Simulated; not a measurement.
# O6Ba2MoMn, a composed functional: a self-consistent calculation at fixed positions

Program: an electronic-structure code (development build), plane waves with its own PAW datasets. The cell is strained, with displaced atoms. It was generated, and needn't be a real material.

## Input

Lengths are in Å, energies in eV and positions fractional. Keys for the starting density, mixing and convergence are left out.

```yaml
crystal:
  lattice:
    - [0.06021, 4.076154, 4.15178]
    - [4.154139, -0.071417, 4.283407]
    - [4.07999, 4.133631, 0.002733]
  atoms:
    - { symbol: O, position: [0.735487, 0.253392, 0.267864] }
    - { symbol: O, position: [0.285851, 0.741142, 0.25762] }
    - { symbol: O, position: [0.224064, 0.741698, 0.754495] }
    - { symbol: O, position: [0.778146, 0.232911, 0.720139] }
    - { symbol: O, position: [0.224629, 0.292699, 0.718884] }
    - { symbol: O, position: [0.725301, 0.740733, 0.246274] }
    - { symbol: Ba, position: [0.244341, 0.246783, 0.249581] }
    - { symbol: Ba, position: [0.733299, 0.73702, 0.80007] }
    - { symbol: Mo, position: [0.536749, 0.491855, 0.472043] }
    - { symbol: Mn, position: [0.999152, 0.99956, 0.99105] }
kpoints:
  mp_grid: { grid: [4, 4, 4], shift: [0.0, 0.5, 0.5] }
magnetization:
  spin_polarized: false
scf:
  occupations: { method: fermi_dirac }
  lower_state_search: "off"
hamiltonian:
  pseudopotentials: { kind: paw }
  xc: { exchange: r2scan, correlation: pbe }
basis:
  ecutwfc: 500
```

## Result

- Free energy: -24217.1336 eV per cell, -2421.7134 eV per atom (its zero depends on the PAW datasets)
- Energy extrapolated to zero smearing: -24217.0334 eV per cell
- Valence electrons: 85
- k-points at the start of the run: 32
- Spin: not polarised

Electrons near each atom are the smooth valence density's integral over a sphere (radii in Å: O 0.95, Ba 1.40, Mo 1.40, Mn 1.40). The spheres may overlap, only waves up to 11 Å⁻¹ are summed, and the values aren't ionic charges.

| Atom | Electrons |
|---|---|
| O 1 | 5.78 |
| O 2 | 5.72 |
| O 3 | 5.66 |
| O 4 | 5.69 |
| O 5 | 5.64 |
| O 6 | 5.77 |
| Ba 7 | 7.37 |
| Ba 8 | 7.40 |
| Mo 9 | 13.37 |
| Mn 10 | 14.31 |

Long-wave Fourier components of the smooth valence density, as its integral over the cell times exp(-iG·r), in electrons:

| h k l | d, Å | Re | Im |
|---|---|---|---|
| 0 1 0 | 4.894 | -0.20 | -0.29 |
| 1 1 1 | 4.785 | -2.95 | 0.73 |
| 0 0 1 | 4.779 | 1.54 | -1.38 |
| 1 0 0 | 4.693 | 2.19 | 2.32 |
| 1 1 0 | 4.213 | 21.2 | -3.30 |
| 1 0 1 | 4.139 | 21.1 | 5.89 |
| 0 1 1 | 4.085 | 21.0 | 6.19 |
| 0 1 -1 | 2.999 | 15.6 | 2.42 |
| 1 2 1 | 2.981 | 15.6 | 0.17 |
| 1 -1 0 | 2.912 | 14.6 | 1.88 |
| 2 1 1 | 2.908 | 15.2 | 0.36 |
| 1 1 2 | 2.904 | 14.5 | 3.52 |
| 1 0 -1 | 2.887 | 13.7 | -6.52 |
| 1 2 0 | 2.575 | 5.91 | 0.74 |

This state isn't known to be the ground state.
